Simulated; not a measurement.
# Fe4C4O12, PBE +U: a self-consistent calculation at fixed positions

Program: an electronic-structure code (development build), plane waves with its own PAW datasets. The cell matches entry 9014204 of the Crystallography Open Database, at 0.984 times its volume per atom.

## Input

Lengths are in Å, energies in eV and positions fractional. Keys for the starting density, mixing and convergence are left out.

```yaml
crystal:
  lattice:
    - [2.16708607, 1.25117147, 4.18366955]
    - [-2.16708607, 1.25117147, 4.18366955]
    - [0.0, -5.00466598, 8.3673391]
  atoms:
    - { symbol: Fe, position: [0.0, 0.0, 0.0] }
    - { symbol: Fe, position: [0.0, 0.0, 0.5] }
    - { symbol: Fe, position: [0.5, 0.5, 0.25] }
    - { symbol: Fe, position: [0.5, 0.5, 0.75] }
    - { symbol: C, position: [0.25, 0.25, 0.125] }
    - { symbol: C, position: [0.25, 0.25, 0.625] }
    - { symbol: C, position: [0.75, 0.75, 0.375] }
    - { symbol: C, position: [0.75, 0.75, 0.875] }
    - { symbol: O, position: [0.5401, 0.9599, 0.125] }
    - { symbol: O, position: [0.5401, 0.9599, 0.625] }
    - { symbol: O, position: [0.25, 0.5401, 0.47995] }
    - { symbol: O, position: [0.25, 0.5401, 0.97995] }
    - { symbol: O, position: [0.9599, 0.25, 0.27005] }
    - { symbol: O, position: [0.9599, 0.25, 0.77005] }
    - { symbol: O, position: [0.4599, 0.0401, 0.375] }
    - { symbol: O, position: [0.4599, 0.0401, 0.875] }
    - { symbol: O, position: [0.75, 0.4599, 0.02005] }
    - { symbol: O, position: [0.75, 0.4599, 0.52005] }
    - { symbol: O, position: [0.0401, 0.75, 0.22995] }
    - { symbol: O, position: [0.0401, 0.75, 0.72995] }
kpoints:
  mp_grid: { grid: [5, 5, 3], shift: [0.0, 0.0, 0.0] }
magnetization:
  spin_polarized: false
scf:
  occupations: { method: methfessel_paxton, width: 0.0255 }
hamiltonian:
  pseudopotentials: { kind: paw }
  xc: pbe
  hubbard:
    projectors: all-electron-ortho-atomic
    sites: [{ species: Fe, l: d, u_eff: 2.43 }]
basis:
  ecutwfc: 420
```

## Result

- Free energy: -25716.5230 eV per cell, -1285.8262 eV per atom (its zero depends on the PAW datasets)
- Energy extrapolated to zero smearing: -25716.5230 eV per cell
- Valence electrons: 152
- k-points at the start of the run: 24
- Spin: not polarised

Electrons near each atom are the smooth valence density's integral over a sphere (radii in Å: Fe 1.40, C 1.06, O 0.95). The spheres may overlap, only waves up to 11 Å⁻¹ are summed, and the values aren't ionic charges.

| Atom | Electrons |
|---|---|
| Fe 1 | 17.63 |
| Fe 2 | 17.63 |
| Fe 3 | 17.63 |
| Fe 4 | 17.63 |
| C 5 | 6.37 |
| C 6 | 6.37 |
| C 7 | 6.37 |
| C 8 | 6.37 |
| O 9 | 6.16 |
| O 10 | 6.16 |
| O 11 | 6.16 |
| O 12 | 6.16 |
| O 13 | 6.16 |
| O 14 | 6.16 |
| O 15 | 6.16 |
| O 16 | 6.16 |
| O 17 | 6.16 |
| O 18 | 6.16 |
| O 19 | 6.16 |
| O 20 | 6.16 |

Eigenvalues of the Hubbard occupation matrices (for one spin):

- Fe 1 3d: 0.22 0.22 0.96 0.97 0.97
- Fe 2 3d: 0.22 0.22 0.96 0.97 0.97
- Fe 3 3d: 0.22 0.22 0.96 0.97 0.97
- Fe 4 3d: 0.22 0.22 0.96 0.97 0.97

Long-wave Fourier components of the smooth valence density, as its integral over the cell times exp(-iG·r), in electrons:

| h k l | d, Å | Re | Im |
|---|---|---|---|
| 1 1 0 | 3.221 | 29.5 | 0.00 |
| 0 1 2 | 3.221 | 29.5 | 0.00 |
| 1 0 2 | 3.221 | 29.5 | 0.00 |
| 1 2 2 | 2.407 | 53.4 | 0.00 |
| 2 1 2 | 2.407 | 53.4 | 0.00 |
| 1 1 4 | 2.407 | 53.4 | 0.00 |
| 0 1 -2 | 2.167 | 23.2 | 0.00 |
| 1 0 -2 | 2.167 | 23.2 | 0.00 |
| 1 -1 0 | 2.167 | 23.2 | 0.00 |
| 2 2 4 | 2.092 | -8.35 | 0.00 |
| 1 2 0 | 1.924 | -28.0 | 0.00 |
| 2 1 0 | 1.924 | 28.0 | 0.00 |
| 0 2 2 | 1.924 | 28.0 | 0.00 |
| 2 0 2 | 1.924 | -28.0 | 0.00 |

This state isn't known to be the ground state.
